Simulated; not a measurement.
# Gd2Zn6Bi3, a composed functional: a self-consistent calculation at fixed positions

Program: an electronic-structure code (development build), plane waves with its own PAW datasets. The cell is a known structure type with other elements put in, at an estimated volume. It was generated, and needn't be a real material.

## Input

Lengths are in Å, energies in eV and positions fractional. Keys for the starting density, mixing and convergence are left out.

```yaml
crystal:
  lattice:
    - [4.012064, 6.949098, 0.0]
    - [-4.012064, 6.949098, 0.0]
    - [0.0, 0.0, 4.257789]
  atoms:
    - { symbol: Gd, position: [0.3333, 0.3334, 0.0] }
    - { symbol: Gd, position: [0.6667, 0.6666, 0.0] }
    - { symbol: Zn, position: [0.7128, 0.2872, 0.5] }
    - { symbol: Zn, position: [0.2872, 0.0, 0.5] }
    - { symbol: Zn, position: [0.0, 0.7128, 0.5] }
    - { symbol: Bi, position: [0.3871, 0.6129, 0.5] }
    - { symbol: Bi, position: [0.6129, 0.0, 0.5] }
    - { symbol: Bi, position: [0.0, 0.3871, 0.5] }
    - { symbol: Zn, position: [0.1916, 0.8084, 0.0] }
    - { symbol: Zn, position: [0.8084, 0.0, 0.0] }
    - { symbol: Zn, position: [0.0, 0.1916, 0.0] }
kpoints:
  mp_grid: { grid: [3, 3, 4], shift: [0.0, 0.0, 0.0] }
magnetization:
  spin_polarized: false
scf:
  occupations: { method: fermi_dirac }
  lower_state_search: "off"
hamiltonian:
  pseudopotentials: { kind: paw }
  xc: { exchange: { slater: 0.14, rpw86: 0.86 }, correlation: lyp }
basis:
  ecutwfc: 420
```

## Result

- Free energy: -75835.0007 eV per cell, -6894.0910 eV per atom (its zero depends on the PAW datasets)
- Energy extrapolated to zero smearing: -75834.5147 eV per cell
- Valence electrons: 153
- k-points at the start of the run: 12
- Spin: not polarised

Electrons near each atom are the smooth valence density's integral over a sphere (radii in Å: Gd 1.40, Zn 1.40, Bi 1.40). The spheres may overlap, only waves up to 11 Å⁻¹ are summed, and the values aren't ionic charges.

| Atom | Electrons |
|---|---|
| Gd 1 | 15.92 |
| Gd 2 | 15.92 |
| Zn 3 | 11.31 |
| Zn 4 | 11.31 |
| Zn 5 | 11.31 |
| Bi 6 | 13.17 |
| Bi 7 | 13.17 |
| Bi 8 | 13.17 |
| Zn 9 | 11.38 |
| Zn 10 | 11.38 |
| Zn 11 | 11.38 |

Long-wave Fourier components of the smooth valence density, as its integral over the cell times exp(-iG·r), in electrons:

| h k l | d, Å | Re | Im |
|---|---|---|---|
| 0 1 0 | 6.949 | 2.33 | 0.00 |
| 1 0 0 | 6.949 | 2.35 | 0.00 |
| 1 1 0 | 6.949 | 2.35 | 0.00 |
| 0 0 1 | 4.258 | -5.24 | 0.00 |
| 1 2 0 | 4.012 | -1.47 | 11.8 |
| 1 -1 0 | 4.012 | -1.47 | 11.8 |
| 2 1 0 | 4.012 | -1.47 | -11.8 |
| 0 1 1 | 3.631 | 3.83 | 0.00 |
| 0 1 -1 | 3.631 | 3.83 | 0.00 |
| 1 0 1 | 3.631 | 3.85 | 0.00 |
| 1 0 -1 | 3.631 | 3.85 | 0.00 |
| 1 1 1 | 3.631 | 3.85 | 0.00 |
| 1 1 -1 | 3.631 | 3.85 | 0.00 |
| 0 2 0 | 3.474 | -11.4 | 0.00 |

A later search on this cell and these settings reached a state 18 meV per atom lower, so the state above isn't the ground state.
